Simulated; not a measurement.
# Sc2Ge2Au2, PBE0: a self-consistent calculation at fixed positions

Program: an electronic-structure code (development build), plane waves with its own PAW datasets. The cell is strained, with displaced atoms. It was generated, and needn't be a real material.

## Input

Lengths are in Å, energies in eV and positions fractional. Keys for the starting density, mixing and convergence are left out.

```yaml
crystal:
  lattice:
    - [2.10246, 3.630305, 0.002692]
    - [-2.121855, 3.641502, -0.001027]
    - [0.005909, 0.001527, 6.703476]
  atoms:
    - { symbol: Sc, position: [0.00147, 0.991259, 0.002437] }
    - { symbol: Sc, position: [0.997129, 0.010258, 0.512191] }
    - { symbol: Ge, position: [0.342486, 0.324545, 0.30668] }
    - { symbol: Ge, position: [0.682257, 0.680832, 0.797427] }
    - { symbol: Au, position: [0.335048, 0.345946, 0.689252] }
    - { symbol: Au, position: [0.648287, 0.688417, 0.179403] }
kpoints:
  mp_grid: { grid: [3, 3, 2], shift: [0, 0, 0] }
magnetization:
  spin_polarized: false
scf:
  occupations: { method: methfessel_paxton, width: 0.0237 }
hamiltonian:
  pseudopotentials: { kind: paw }
  xc: pbe0
basis:
  ecutwfc: 420
```

## Result

The hybrid ran on the mesh above. Its free energy and density were then corrected to a 5×5×3 mesh, by adding the change that a PBE run showed between the two meshes.

- Free energy: -39166.9619 eV per cell, -6527.8270 eV per atom (its zero depends on the PAW datasets)
- Valence electrons: 88
- k-points at the start of the run: 10
- Spin: not polarised

Electrons near each atom are the smooth valence density's integral over a sphere (radii in Å: Sc 1.40, Ge 1.40, Au 1.40). The spheres may overlap, only waves up to 11 Å⁻¹ are summed, and the values aren't ionic charges.

| Atom | Electrons |
|---|---|
| Sc 1 | 9.63 |
| Sc 2 | 9.63 |
| Ge 3 | 13.34 |
| Ge 4 | 13.41 |
| Au 5 | 18.35 |
| Au 6 | 18.29 |

Long-wave Fourier components of the smooth valence density, as the integral over the cell of the density times exp(-iG·r), in electrons:

| h k l | d, Å | Re | Im |
|---|---|---|---|
| 0 0 1 | 6.704 | 0.29 | 1.23 |
| 0 1 0 | 3.661 | -7.63 | 1.49 |
| 1 0 0 | 3.644 | -10.8 | 0.08 |
| 1 1 0 | 3.636 | -10.5 | 1.88 |
| 0 0 2 | 3.352 | -20.0 | -7.57 |
| 0 1 -1 | 3.215 | -1.77 | 17.1 |
| 0 1 1 | 3.211 | 3.73 | 13.7 |
| 1 0 1 | 3.204 | 2.12 | 16.1 |
| 1 0 -1 | 3.199 | -2.31 | 11.2 |
| 1 1 1 | 3.197 | -5.49 | -13.6 |
| 1 1 -1 | 3.195 | 3.51 | -13.2 |
| 0 1 -2 | 2.474 | 20.4 | -1.58 |
| 0 1 2 | 2.471 | 24.4 | 0.40 |
| 1 0 2 | 2.469 | 24.4 | 1.83 |

This state isn't known to be the ground state.
